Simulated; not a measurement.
# Ga2Al2Ca, r2SCAN: a self-consistent calculation at fixed positions

Program: an electronic-structure code (development build), plane waves with its own PAW datasets. The cell is a crystal's, with a point defect. It was generated, and needn't be a real material.

## Input

Lengths are in Å, energies in eV and positions fractional. Keys for the starting density, mixing and convergence are left out.

```yaml
crystal:
  lattice:
    - [-0.030737, 4.233565, -0.081548]
    - [4.259315, -0.030737, 0.069456]
    - [2.024871, 2.206399, -5.50955]
  atoms:
    - { symbol: Ga, position: [0.352037, 0.398311, 0.229706] }
    - { symbol: Ga, position: [0.590452, 0.583167, 0.806694] }
    - { symbol: Al, position: [0.977283, 0.02311, 0.989987] }
    - { symbol: Ca, position: [0.781127, 0.287793, 0.479771] }
    - { symbol: Al, position: [0.235443, 0.707982, 0.492953] }
kpoints:
  mp_grid: { grid: [5, 5, 4], shift: [0.0, 0.0, 0.5] }
magnetization:
  spin_polarized: false
scf:
  occupations: { method: fermi_dirac }
  lower_state_search: "off"
hamiltonian:
  pseudopotentials: { kind: paw }
  xc: r2scan
basis:
  ecutwfc: 500
```

## Result

- Free energy: -10480.9529 eV per cell, -2096.1906 eV per atom (its zero depends on the PAW datasets)
- Energy extrapolated to zero smearing: -10480.9231 eV per cell
- Valence electrons: 42
- k-points at the start of the run: 50
- Spin: not polarised

Electrons near each atom are the smooth valence density's integral over a sphere (radii in Å: Ga 1.40, Al 1.40, Ca 1.40). The spheres may overlap, only waves up to 11 Å⁻¹ are summed, and the values aren't ionic charges.

| Atom | Electrons |
|---|---|
| Ga 1 | 12.46 |
| Ga 2 | 12.19 |
| Al 3 | 1.66 |
| Ca 4 | 8.89 |
| Al 5 | 2.16 |

Long-wave Fourier components of the smooth valence density, as the integral over the cell of the density times exp(-iG·r), in electrons:

| h k l | d, Å | Re | Im |
|---|---|---|---|
| 0 0 1 | 5.498 | -2.66 | -1.64 |
| 0 1 0 | 4.014 | -18.3 | -6.79 |
| 1 0 1 | 4.000 | -17.0 | -6.66 |
| 0 1 1 | 3.928 | -12.9 | 6.48 |
| 1 0 0 | 3.899 | -12.4 | 2.97 |
| 1 -1 0 | 3.022 | 12.2 | 2.20 |
| 1 1 1 | 2.981 | 12.7 | 3.76 |
| 1 0 2 | 2.824 | 5.90 | 4.83 |
| 0 1 -1 | 2.823 | 8.07 | 5.63 |
| 0 0 2 | 2.749 | -9.27 | 4.85 |
| 0 1 2 | 2.735 | 8.46 | -6.34 |
| 1 0 -1 | 2.720 | 6.61 | -2.12 |
| 1 -1 1 | 2.706 | 12.3 | 0.95 |
| 1 1 2 | 2.625 | 9.17 | -0.71 |

This state isn't known to be the ground state.
